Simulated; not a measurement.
# HoCoO2, revPBE +U with spin-orbit coupling: a self-consistent calculation at fixed positions

Program: an electronic-structure code (development build), plane waves with its own PAW datasets. The cell is a known structure type with other elements put in, then strained and with its atoms displaced. It was generated, and needn't be a real material.

## Input

Lengths are in Å, energies in eV and positions fractional. Keys for the starting density, mixing and convergence are left out.

```yaml
crystal:
  lattice:
    - [0.733268, -3.014037, 0.029233]
    - [0.711492, -1.394969, -2.656529]
    - [5.609272, 3.000333, 0.015594]
  atoms:
    - { symbol: Ho, position: [0.993243, 0.001147, 0.00051], spin: 4, spin_axis: [0.88178, 0.47165, 0.00245] }
    - { symbol: Co, position: [0.008483, 0.507604, 0.501744], spin: -3, spin_axis: [0.88178, 0.47165, 0.00245] }
    - { symbol: O, position: [0.222909, 0.895782, 0.335149] }
    - { symbol: O, position: [0.784584, 0.105265, 0.665338] }
kpoints:
  mp_grid: { grid: [7, 7, 3], shift: [0.0, 0.0, 0.0] }
magnetization:
  noncollinear: true
  spin_orbit: true
scf:
  occupations: { method: fermi_dirac, width: 0.0751 }
hamiltonian:
  pseudopotentials: { kind: paw_fr }
  xc: revpbe
  hubbard:
    projectors: all-electron-ortho-atomic
    sites:
      - { species: Co, l: d, u: 4.9, j: 0.86 }
      - { species: Ho, l: f, u: 6.27, j: 0.91 }
basis:
  ecutwfc: 420
```

## Result

- Free energy: -17607.4241 eV per cell, -4401.8560 eV per atom (its zero depends on the PAW datasets)
- Energy extrapolated to zero smearing: -17607.4070 eV per cell
- Valence electrons: 50
- k-points at the start of the run: 147
- Spin: spinor wavefunctions
- Total spin moment of the cell: about (-1.4, -0.4, -0.2) μB

Electrons near each atom are the smooth valence density's integral over a sphere (radii in Å: Ho 1.40, Co 1.39, O 0.95). The spheres may overlap, only waves up to 11 Å⁻¹ are summed, and the values aren't ionic charges. The spin moments are the program's own, under a smooth weight round each atom that overlaps its neighbours', so an atom can show some of a neighbour's spin and they needn't add up to the total.

| Atom | Electrons | Spin moment (x, y, z), μB |
|---|---|---|
| Ho 1 | 19.36 | 0.83, 0.27, -0.10 |
| Co 2 | 16.72 | -2.29, -0.67, -0.04 |
| O 3 | 5.76 | -0.15, -0.04, -0.01 |
| O 4 | 5.76 | -0.16, -0.04, -0.01 |

Eigenvalues of the Hubbard occupation matrices (spin and orbital together):

- Ho 1 4f: 0.00 0.01 0.01 0.04 1.00 1.00 1.00 1.00 1.00 1.00 1.00 1.00 1.00 1.00
- Co 2 3d: 0.05 0.14 0.15 0.93 0.97 0.99 0.99 0.99 0.99 0.99

Long-wave Fourier components of the smooth valence density, as its integral over the cell times exp(-iG·r), in electrons:

| h k l | d, Å | Re | Im |
|---|---|---|---|
| 0 0 1 | 6.108 | -2.92 | 0.12 |
| 0 0 2 | 3.054 | 21.7 | -0.35 |
| 1 0 -1 | 2.680 | 6.90 | 0.92 |
| 0 1 0 | 2.672 | 7.27 | 0.45 |
| 1 1 0 | 2.634 | 6.86 | 1.43 |
| 1 0 0 | 2.603 | 25.1 | -0.14 |
| 0 1 1 | 2.574 | 24.4 | -0.80 |
| 1 1 -1 | 2.567 | 24.8 | -0.61 |
| 0 1 -1 | 2.340 | 15.0 | -0.43 |
| 1 0 -2 | 2.328 | 14.7 | 0.34 |
| 1 1 1 | 2.293 | 14.5 | -0.66 |
| 1 0 1 | 2.185 | -6.44 | 1.22 |
| 1 1 -2 | 2.168 | -6.39 | 1.38 |
| 0 1 2 | 2.154 | -6.22 | 0.61 |

This state isn't known to be the ground state. An open f shell has many self-consistent states, and a run often ends in a higher one.
